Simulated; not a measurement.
# Be2Pb4O10, r2SCAN: a self-consistent calculation at fixed positions

Program: an electronic-structure code (development build), plane waves with its own PAW datasets. The cell is a known structure type with other elements put in, then strained and with its atoms displaced. It was generated, and needn't be a real material.

## Input

Lengths are in Å, energies in eV and positions fractional. Keys for the starting density, mixing and convergence are left out.

```yaml
crystal:
  lattice:
    - [0.120207, 5.512085, 0.10922]
    - [6.806859, -2.607789, -0.15258]
    - [3.073346, -0.059782, -6.305355]
  atoms:
    - { symbol: Be, position: [0.143778, 0.337157, 0.36011] }
    - { symbol: Be, position: [0.833565, 0.65731, 0.656918] }
    - { symbol: Pb, position: [0.543775, 0.07136, 0.734483] }
    - { symbol: Pb, position: [0.470882, 0.95019, 0.274065] }
    - { symbol: O, position: [0.407954, 0.33465, 0.220344] }
    - { symbol: O, position: [0.067172, 0.66643, 0.778263] }
    - { symbol: O, position: [0.600576, 0.680707, 0.785791] }
    - { symbol: O, position: [0.922513, 0.339499, 0.229972] }
    - { symbol: O, position: [0.260953, 0.562127, 0.384331] }
    - { symbol: O, position: [0.720389, 0.43082, 0.640381] }
    - { symbol: O, position: [0.265759, 0.021209, 0.991164] }
    - { symbol: O, position: [0.744845, 0.979325, 0.024692] }
    - { symbol: Pb, position: [0.129172, 0.283886, 0.892458] }
    - { symbol: Pb, position: [0.862489, 0.699986, 0.125279] }
    - { symbol: O, position: [0.097774, 0.15906, 0.567095] }
    - { symbol: O, position: [0.937576, 0.840752, 0.423335] }
kpoints:
  mp_grid: { grid: [4, 3, 3], shift: [0.0, 0.5, 0.5] }
magnetization:
  spin_polarized: false
scf:
  occupations: { method: fermi_dirac, width: 0.0177 }
  lower_state_search: "off"
hamiltonian:
  pseudopotentials: { kind: paw }
  xc: r2scan
basis:
  ecutwfc: 500
```

## Result

- Free energy: -53539.4122 eV per cell, -3346.2133 eV per atom (its zero depends on the PAW datasets)
- Energy extrapolated to zero smearing: -53539.4005 eV per cell
- Valence electrons: 120
- k-points at the start of the run: 19
- Spin: not polarised

Electrons near each atom are the smooth valence density's integral over a sphere (radii in Å: Be 1.31, Pb 1.40, O 0.95). The spheres may overlap, only waves up to 11 Å⁻¹ are summed, and the values aren't ionic charges.

| Atom | Electrons |
|---|---|
| Be 1 | 5.51 |
| Be 2 | 5.07 |
| Pb 3 | 11.86 |
| Pb 4 | 11.82 |
| O 5 | 5.39 |
| O 6 | 5.48 |
| O 7 | 5.42 |
| O 8 | 5.53 |
| O 9 | 5.50 |
| O 10 | 5.56 |
| O 11 | 5.71 |
| O 12 | 5.70 |
| Pb 13 | 11.76 |
| Pb 14 | 11.70 |
| O 15 | 5.56 |
| O 16 | 5.49 |

Long-wave Fourier components of the smooth valence density, as its integral over the cell times exp(-iG·r), in electrons:

| h k l | d, Å | Re | Im |
|---|---|---|---|
| 0 0 1 | 6.257 | 9.73 | -1.11 |
| 0 1 0 | 6.122 | 9.57 | -1.67 |
| 0 1 1 | 5.910 | 14.0 | -0.57 |
| 1 0 0 | 5.131 | 3.13 | 0.86 |
| 1 -1 0 | 4.918 | -0.85 | -2.13 |
| 1 -1 -1 | 4.354 | 4.54 | 0.35 |
| 1 0 1 | 4.300 | 1.60 | 0.48 |
| 1 0 -1 | 3.702 | 3.96 | 2.23 |
| 0 1 -1 | 3.632 | -1.68 | -0.18 |
| 1 1 1 | 3.525 | -8.47 | 0.06 |
| 1 -1 1 | 3.513 | 4.60 | 0.62 |
| 0 1 2 | 3.499 | 6.29 | 0.05 |
| 0 2 1 | 3.428 | 16.5 | -3.55 |
| 1 -2 -1 | 3.412 | -8.41 | -0.92 |

This state isn't known to be the ground state.
